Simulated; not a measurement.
# PdLi2F2, r2SCAN with spin-orbit coupling: a self-consistent calculation at fixed positions

Program: an electronic-structure code (development build), plane waves with its own PAW datasets. The cell is a known structure type with other elements put in, at an estimated volume. It was generated, and needn't be a real material.

## Input

Lengths are in Å, energies in eV and positions fractional. Keys for the starting density, mixing and convergence are left out.

```yaml
crystal:
  lattice:
    - [0.0, 3.10063, 0.0]
    - [3.897935, 0.0, 0.0]
    - [1.948968, 1.550315, -4.874503]
  atoms:
    - { symbol: Pd, position: [0.0, 0.0, 0.0], spin: 1, spin_axis: [-0.78484, -0.08688, 0.61358] }
    - { symbol: Li, position: [0.265, 0.265, 0.47] }
    - { symbol: Li, position: [0.735, 0.735, 0.53] }
    - { symbol: F, position: [0.643, 0.143, 0.714] }
    - { symbol: F, position: [0.357, 0.857, 0.286] }
kpoints:
  mp_grid: { grid: [6, 5, 4], shift: [0.5, 0.0, 0.5] }
magnetization:
  noncollinear: true
  spin_orbit: true
scf:
  occupations: { method: fermi_dirac, width: 0.0833 }
hamiltonian:
  pseudopotentials: { kind: paw_fr }
  xc: r2scan
basis:
  ecutwfc: 500
```

## Result

- Free energy: -9008.6859 eV per cell, -1801.7372 eV per atom (its zero depends on the PAW datasets)
- Energy extrapolated to zero smearing: -9008.6647 eV per cell
- Valence electrons: 38
- k-points at the start of the run: 60
- Spin: spinor wavefunctions
- Total spin moment of the cell: about (-0.2, 0.0, 0.1) μB

Electrons near each atom are the smooth valence density's integral over a sphere (radii in Å: Pd 1.40, Li 1.40, F 0.96). The spheres may overlap, only waves up to 11 Å⁻¹ are summed, and the values aren't ionic charges. The spin moments are the program's own, under a smooth weight round each atom that overlaps its neighbours', so an atom can show some of a neighbour's spin and they needn't add up to the total.

| Atom | Electrons | Spin moment (x, y, z), μB |
|---|---|---|
| Pd 1 | 17.53 | -0.15, -0.02, 0.12 |
| Li 2 | 3.25 | 0.00, 0.00, 0.00 |
| Li 3 | 3.25 | 0.00, 0.00, 0.00 |
| F 4 | 6.80 | -0.03, 0.00, 0.02 |
| F 5 | 6.80 | -0.03, 0.00, 0.02 |

Long-wave Fourier components of the smooth valence density, as its integral over the cell times exp(-iG·r), in electrons:

| h k l | d, Å | Re | Im |
|---|---|---|---|
| 0 0 1 | 4.875 | 7.86 | 0.00 |
| 0 1 1 | 3.619 | 20.2 | 0.00 |
| 0 1 0 | 3.619 | 20.2 | 0.00 |
| 1 0 0 | 2.955 | 4.70 | 0.00 |
| 1 0 1 | 2.955 | 4.70 | 0.00 |
| 0 1 2 | 2.496 | 1.90 | 0.00 |
| 0 1 -1 | 2.496 | 1.90 | 0.00 |
| 0 0 2 | 2.437 | 4.24 | 0.00 |
| 1 1 1 | 2.427 | 3.44 | 0.00 |
| 1 -1 0 | 2.427 | 3.44 | 0.00 |
| 1 0 2 | 2.243 | 17.9 | 0.00 |
| 1 0 -1 | 2.243 | 17.9 | 0.00 |
| 1 1 2 | 2.172 | 7.42 | 0.00 |
| 1 -1 -1 | 2.172 | 7.42 | 0.00 |

This state isn't known to be the ground state.
